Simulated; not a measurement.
# Ni2Ag4O4, r2SCAN +U: a self-consistent calculation at fixed positions

Program: an electronic-structure code (development build), plane waves with its own PAW datasets. The cell matches entry 1509683 of the Crystallography Open Database, at 1.048 times its volume per atom.

## Input

Lengths are in Å, energies in eV and positions fractional. Keys for the starting density, mixing and convergence are left out.

```yaml
crystal:
  lattice:
    - [0.0, 1.71189695, 16.27194887]
    - [-1.48254505, -0.85594847, 16.27194887]
    - [1.48254505, -0.85594847, 16.27194887]
  atoms:
    - { symbol: Ni, position: [0.0, 0.0, 0.0] }
    - { symbol: Ni, position: [0.5, 0.5, 0.5] }
    - { symbol: Ag, position: [0.106975, 0.106975, 0.106975] }
    - { symbol: Ag, position: [0.606975, 0.606975, 0.606975] }
    - { symbol: Ag, position: [0.393025, 0.393025, 0.393025] }
    - { symbol: Ag, position: [0.893025, 0.893025, 0.893025] }
    - { symbol: O, position: [0.187945, 0.187945, 0.187945] }
    - { symbol: O, position: [0.687945, 0.687945, 0.687945] }
    - { symbol: O, position: [0.312055, 0.312055, 0.312055] }
    - { symbol: O, position: [0.812055, 0.812055, 0.812055] }
kpoints:
  mp_grid: { grid: [7, 7, 7], shift: [0.5, 0.5, 0.5] }
magnetization:
  spin_polarized: true
scf:
  occupations: { method: gaussian, width: 0.1766 }
hamiltonian:
  pseudopotentials: { kind: paw }
  xc: r2scan
  hubbard:
    projectors: all-electron-ortho-atomic
    sites: [{ species: Ni, l: d, u_eff: 3.62 }]
basis:
  ecutwfc: 500
```

## Result

- Free energy: -44374.0421 eV per cell, -4437.4042 eV per atom (its zero depends on the PAW datasets)
- Energy extrapolated to zero smearing: -44374.0120 eV per cell
- Valence electrons: 136
- k-points at the start of the run: 44
- Spin: collinear
- Total spin moment of the cell: about 2.4 μB

Electrons near each atom are the smooth valence density's integral over a sphere (radii in Å: Ni 1.38, Ag 1.40, O 0.95). The spheres may overlap, only waves up to 11 Å⁻¹ are summed, and the values aren't ionic charges. The spin moments are the program's own, from other spheres that don't overlap.

| Atom | Electrons | Spin moment, μB |
|---|---|---|
| Ni 1 | 18.01 | 1.44 |
| Ni 2 | 18.01 | 1.44 |
| Ag 3 | 17.98 | -0.01 |
| Ag 4 | 17.98 | -0.01 |
| Ag 5 | 17.98 | -0.01 |
| Ag 6 | 17.98 | -0.01 |
| O 7 | 5.63 | -0.16 |
| O 8 | 5.63 | -0.16 |
| O 9 | 5.63 | -0.16 |
| O 10 | 5.63 | -0.16 |

Long-wave Fourier components of the smooth valence density, as its integral over the cell times exp(-iG·r), in electrons:

| h k l | d, Å | Re | Im |
|---|---|---|---|
| 2 2 2 | 8.136 | 5.58 | 0.00 |
| 4 4 4 | 4.068 | 17.1 | 0.00 |
| 6 6 6 | 2.712 | 54.7 | 0.00 |
| 0 1 1 | 2.554 | 23.5 | 0.00 |
| 1 1 0 | 2.554 | 23.5 | 0.00 |
| 1 0 1 | 2.554 | 23.5 | 0.00 |
| 2 1 1 | 2.513 | -14.6 | 0.00 |
| 1 2 1 | 2.513 | -14.6 | 0.00 |
| 1 1 2 | 2.513 | -14.6 | 0.00 |
| 2 3 3 | 2.367 | 34.2 | 0.00 |
| 3 3 2 | 2.367 | 34.2 | 0.00 |
| 3 2 3 | 2.367 | 34.2 | 0.00 |
| 4 3 3 | 2.273 | 69.0 | 0.00 |
| 3 4 3 | 2.273 | 69.0 | 0.00 |

This state isn't known to be the ground state.
